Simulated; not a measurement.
# Na2As4In2K4, revPBE: a self-consistent calculation at fixed positions

Program: an electronic-structure code (development build), plane waves with its own PAW datasets. The cell is strained, with displaced atoms. It was generated, and needn't be a real material.

## Input

Lengths are in Å, energies in eV and positions fractional. Keys for the starting density, mixing and convergence are left out.

```yaml
crystal:
  lattice:
    - [-0.008601, 0.014084, 6.565491]
    - [6.542182, 0.011675, -0.008586]
    - [3.288571, 7.354844, -3.271167]
  atoms:
    - { symbol: Na, position: [0.233012, 0.003066, 0.998598] }
    - { symbol: Na, position: [0.728428, 0.004644, 0.984491] }
    - { symbol: As, position: [0.615266, 0.607282, 0.20489] }
    - { symbol: As, position: [0.405072, 0.387372, 0.789573] }
    - { symbol: As, position: [0.894656, 0.814741, 0.796971] }
    - { symbol: As, position: [0.127212, 0.17534, 0.211569] }
    - { symbol: In, position: [0.748827, 0.498089, 0.993801] }
    - { symbol: In, position: [0.270139, 0.513053, 0.004086] }
    - { symbol: K, position: [0.819588, 0.412855, 0.66064] }
    - { symbol: K, position: [0.1871, 0.593351, 0.354908] }
    - { symbol: K, position: [0.680889, 0.056775, 0.360467] }
    - { symbol: K, position: [0.31829, 0.932864, 0.640508] }
kpoints:
  mp_grid: { grid: [3, 3, 3], shift: [0.5, 0.5, 0.0] }
magnetization:
  spin_polarized: false
scf:
  occupations: { method: fermi_dirac }
  lower_state_search: "off"
hamiltonian:
  pseudopotentials: { kind: paw }
  xc: revpbe
basis:
  ecutwfc: 420
```

## Result

- Free energy: -39793.7471 eV per cell, -3316.1456 eV per atom (its zero depends on the PAW datasets)
- Energy extrapolated to zero smearing: -39793.7470 eV per cell
- Valence electrons: 140
- k-points at the start of the run: 14
- Spin: not polarised

Electrons near each atom are the smooth valence density's integral over a sphere (radii in Å: Na 1.40, As 1.40, In 1.40, K 1.40). The spheres may overlap, only waves up to 11 Å⁻¹ are summed, and the values aren't ionic charges.

| Atom | Electrons |
|---|---|
| Na 1 | 8.39 |
| Na 2 | 8.40 |
| As 3 | 14.19 |
| As 4 | 14.17 |
| As 5 | 14.18 |
| As 6 | 14.11 |
| In 7 | 11.61 |
| In 8 | 11.59 |
| K 9 | 7.88 |
| K 10 | 7.87 |
| K 11 | 7.87 |
| K 12 | 7.88 |

Long-wave Fourier components of the smooth valence density, as the integral over the cell of the density times exp(-iG·r), in electrons:

| h k l | d, Å | Re | Im |
|---|---|---|---|
| 0 0 1 | 7.356 | 35.7 | 1.42 |
| 1 0 0 | 6.005 | -3.13 | -0.12 |
| 1 0 -1 | 5.986 | 2.19 | 1.09 |
| 0 1 1 | 5.986 | -14.7 | 0.03 |
| 0 1 0 | 5.970 | -14.0 | 1.05 |
| 1 -1 -1 | 4.640 | 2.15 | -0.26 |
| 1 1 0 | 4.628 | 1.79 | -0.30 |
| 1 0 1 | 3.937 | -4.24 | 1.38 |
| 0 1 2 | 3.931 | 0.18 | 3.60 |
| 1 1 1 | 3.927 | -24.0 | 1.32 |
| 1 -1 0 | 3.926 | 26.1 | -3.85 |
| 1 -1 -2 | 3.924 | -24.1 | 4.29 |
| 1 0 -2 | 3.921 | 2.35 | -1.57 |
| 0 1 -1 | 3.917 | -2.64 | 0.92 |

This state isn't known to be the ground state.
